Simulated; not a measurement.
# Sb3CuHf2, r2SCAN0: a self-consistent calculation at fixed positions

Program: an electronic-structure code (development build), plane waves with its own PAW datasets. The cell is strained, with displaced atoms. It was generated, and needn't be a real material.

## Input

Lengths are in Å, energies in eV and positions fractional. Keys for the starting density, mixing and convergence are left out.

```yaml
crystal:
  lattice:
    - [3.869974, 0.03726, 0.00053]
    - [0.03726, 3.958714, -0.012365]
    - [0.001162, -0.027101, 8.631856]
  atoms:
    - { symbol: Sb, position: [0.468105, 0.408714, 0.023676] }
    - { symbol: Cu, position: [0.005681, 0.954523, 0.022184], spin: 1.0 }
    - { symbol: Hf, position: [0.995221, 0.486307, 0.71579] }
    - { symbol: Hf, position: [0.500653, 0.982997, 0.269898] }
    - { symbol: Sb, position: [0.937449, 0.503503, 0.395334] }
    - { symbol: Sb, position: [0.504752, 0.96126, 0.584939] }
kpoints:
  mp_grid: { grid: [3, 3, 1], shift: [0, 0, 0] }
magnetization:
  spin_polarized: true
scf:
  occupations: { method: fermi_dirac, width: 0.0211 }
hamiltonian:
  pseudopotentials: { kind: paw }
  xc: r2scan0
basis:
  ecutwfc: 500
```

## Result

The hybrid ran on the mesh above. Its free energy and density were then corrected to a 5×5×2 mesh, by adding the change that an r2SCAN run showed between the two meshes.

- Free energy: -57584.8473 eV per cell, -9597.4746 eV per atom (its zero depends on the PAW datasets)
- Valence electrons: 116
- k-points at the start of the run: 5
- Spin: collinear
- Total spin moment of the cell: about 0.5 μB

Electrons near each atom are the smooth valence density's integral over a sphere (radii in Å: Sb 1.40, Cu 1.40, Hf 1.40). The spheres may overlap, only waves up to 11 Å⁻¹ are summed, and the values aren't ionic charges. The spin moments are the program's own, from other spheres that don't overlap.

| Atom | Electrons | Spin moment, μB |
|---|---|---|
| Sb 1 | 13.28 | 0.02 |
| Cu 2 | 18.55 | 0.06 |
| Hf 3 | 23.77 | 0.03 |
| Hf 4 | 24.03 | 0.08 |
| Sb 5 | 13.39 | 0.00 |
| Sb 6 | 13.37 | 0.00 |

Long-wave Fourier components of the smooth valence density, as its integral over the cell times exp(-iG·r), in electrons:

| h k l | d, Å | Re | Im |
|---|---|---|---|
| 0 0 1 | 8.632 | 0.64 | -6.44 |
| 0 0 2 | 4.316 | -4.13 | -10.4 |
| 0 1 0 | 3.958 | 6.15 | 1.94 |
| 1 0 0 | 3.869 | 4.64 | 2.39 |
| 0 1 -1 | 3.607 | 5.41 | 24.0 |
| 0 1 1 | 3.589 | 10.1 | -30.6 |
| 1 0 1 | 3.531 | 6.62 | 19.9 |
| 1 0 -1 | 3.530 | 3.89 | -31.9 |
| 0 1 -2 | 2.926 | 6.90 | 6.23 |
| 0 1 2 | 2.908 | 7.51 | -6.13 |
| 1 0 2 | 2.882 | 1.31 | 0.68 |
| 1 0 -2 | 2.881 | 8.14 | -4.15 |
| 0 0 3 | 2.877 | 40.9 | -6.60 |
| 1 1 0 | 2.794 | -29.1 | 0.93 |

This state isn't known to be the ground state.
